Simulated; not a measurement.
# MnBr2, PBE: a self-consistent calculation at fixed positions

Program: an electronic-structure code (development build), plane waves with its own PAW datasets. The cell is a slab in vacuum. It was generated, and needn't be a real material.

## Input

Lengths are in Å, energies in eV and positions fractional. Keys for the starting density, mixing and convergence are left out.

```yaml
crystal:
  lattice:
    - [3.66891, 0.0, 0.0]
    - [-0.018861, -6.113383, 0.0]
    - [0.0, 0.0, 13.970154]
  atoms:
    - { symbol: Mn, position: [0.328619, 0.923785, 0.191991] }
    - { symbol: Br, position: [0.852098, 0.248417, 0.110475] }
    - { symbol: Br, position: [0.337479, 0.776668, 0.030613] }
kpoints:
  mp_grid: { grid: [5, 3, 1], shift: [0.5, 0.5, 0.0] }
magnetization:
  spin_polarized: false
scf:
  occupations: { method: fermi_dirac }
  lower_state_search: "off"
hamiltonian:
  pseudopotentials: { kind: paw }
  xc: pbe
basis:
  ecutwfc: 420
```

## Result

- Free energy: -9461.6746 eV per cell, -3153.8915 eV per atom (its zero depends on the PAW datasets)
- Energy extrapolated to zero smearing: -9461.4875 eV per cell
- Valence electrons: 29
- k-points at the start of the run: 8
- Spin: not polarised

Electrons near each atom are the smooth valence density's integral over a sphere (radii in Å: Mn 1.40, Br 1.40). The spheres may overlap, only waves up to 11 Å⁻¹ are summed, and the values aren't ionic charges.

| Atom | Electrons |
|---|---|
| Mn 1 | 13.81 |
| Br 2 | 5.89 |
| Br 3 | 5.95 |

Long-wave Fourier components of the smooth valence density, as its integral over the cell times exp(-iG·r), in electrons:

| h k l | d, Å | Re | Im |
|---|---|---|---|
| 0 0 1 | 13.970 | 17.1 | -19.2 |
| 0 0 2 | 6.985 | -3.54 | -17.4 |
| 0 1 0 | 6.113 | 12.9 | 5.99 |
| 0 1 1 | 5.601 | 8.30 | -7.81 |
| 0 1 -1 | 5.601 | 2.03 | 14.3 |
| 0 0 3 | 4.657 | -9.58 | -1.24 |
| 0 1 2 | 4.600 | -6.48 | -8.46 |
| 0 1 -2 | 4.600 | -8.32 | 7.11 |
| 0 1 3 | 3.704 | -12.1 | 4.66 |
| 0 1 -3 | 3.704 | -5.05 | -3.81 |
| 1 0 0 | 3.669 | -5.03 | -10.1 |
| 1 0 1 | 3.549 | -9.97 | -0.47 |
| 1 0 -1 | 3.549 | 5.78 | -8.24 |
| 0 0 4 | 3.493 | 0.34 | 7.43 |

This state isn't known to be the ground state.
